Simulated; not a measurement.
# Zr4C2S2, a composed functional: a self-consistent calculation at fixed positions

Program: an electronic-structure code (development build), plane waves with its own PAW datasets. The cell is strained, with displaced atoms. It was generated, and needn't be a real material.

## Input

Lengths are in Å, energies in eV and positions fractional. Keys for the starting density, mixing and convergence are left out.

```yaml
crystal:
  lattice:
    - [1.696271, 2.934, -0.030868]
    - [-1.715818, 2.945285, -0.023242]
    - [-0.027194, -0.111403, 12.33869]
  atoms:
    - { symbol: Zr, position: [0.312282, 0.321565, 0.099302] }
    - { symbol: Zr, position: [0.685525, 0.632203, 0.587458] }
    - { symbol: Zr, position: [0.327169, 0.322515, 0.394777] }
    - { symbol: Zr, position: [0.665128, 0.682245, 0.902253] }
    - { symbol: C, position: [0.033089, 0.973873, 0.004609] }
    - { symbol: C, position: [0.953929, 0.00775, 0.478443] }
    - { symbol: S, position: [0.637119, 0.69232, 0.245767] }
    - { symbol: S, position: [0.268882, 0.381806, 0.745399] }
kpoints:
  mp_grid: { grid: [6, 6, 2], shift: [0.0, 0.5, 0.0] }
magnetization:
  spin_polarized: false
scf:
  occupations: { method: fermi_dirac, width: 0.0426 }
  lower_state_search: "off"
hamiltonian:
  pseudopotentials: { kind: paw }
  xc: { exchange: rpw86, correlation: pbe }
basis:
  ecutwfc: 420
```

## Result

- Free energy: -19243.2785 eV per cell, -2405.4098 eV per atom (its zero depends on the PAW datasets)
- Energy extrapolated to zero smearing: -19243.2738 eV per cell
- Valence electrons: 68
- k-points at the start of the run: 36
- Spin: not polarised

Electrons near each atom are the smooth valence density's integral over a sphere (radii in Å: Zr 1.40, C 1.06, S 1.32). The spheres may overlap, only waves up to 11 Å⁻¹ are summed, and the values aren't ionic charges.

| Atom | Electrons |
|---|---|
| Zr 1 | 10.31 |
| Zr 2 | 10.18 |
| Zr 3 | 10.40 |
| Zr 4 | 10.19 |
| C 5 | 3.96 |
| C 6 | 3.99 |
| S 7 | 5.62 |
| S 8 | 5.52 |

Long-wave Fourier components of the smooth valence density, as the integral over the cell of the density times exp(-iG·r), in electrons:

| h k l | d, Å | Re | Im |
|---|---|---|---|
| 0 0 1 | 12.337 | -0.13 | -1.77 |
| 0 0 2 | 6.168 | 10.7 | 0.92 |
| 0 0 3 | 4.112 | -0.42 | -0.86 |
| 0 0 4 | 3.084 | -8.11 | -0.18 |
| 0 1 0 | 2.960 | -9.45 | 0.06 |
| 1 0 0 | 2.942 | -7.40 | -0.64 |
| 1 1 0 | 2.939 | -11.0 | -0.68 |
| 0 1 -1 | 2.881 | 8.55 | 2.88 |
| 0 1 1 | 2.874 | -5.85 | -0.57 |
| 1 1 -1 | 2.871 | -7.44 | -0.91 |
| 1 0 -1 | 2.871 | 7.06 | -2.83 |
| 1 0 1 | 2.854 | -7.20 | -0.71 |
| 1 1 1 | 2.848 | 5.42 | 0.16 |
| 0 1 -2 | 2.674 | 3.82 | -1.26 |

This state isn't known to be the ground state.
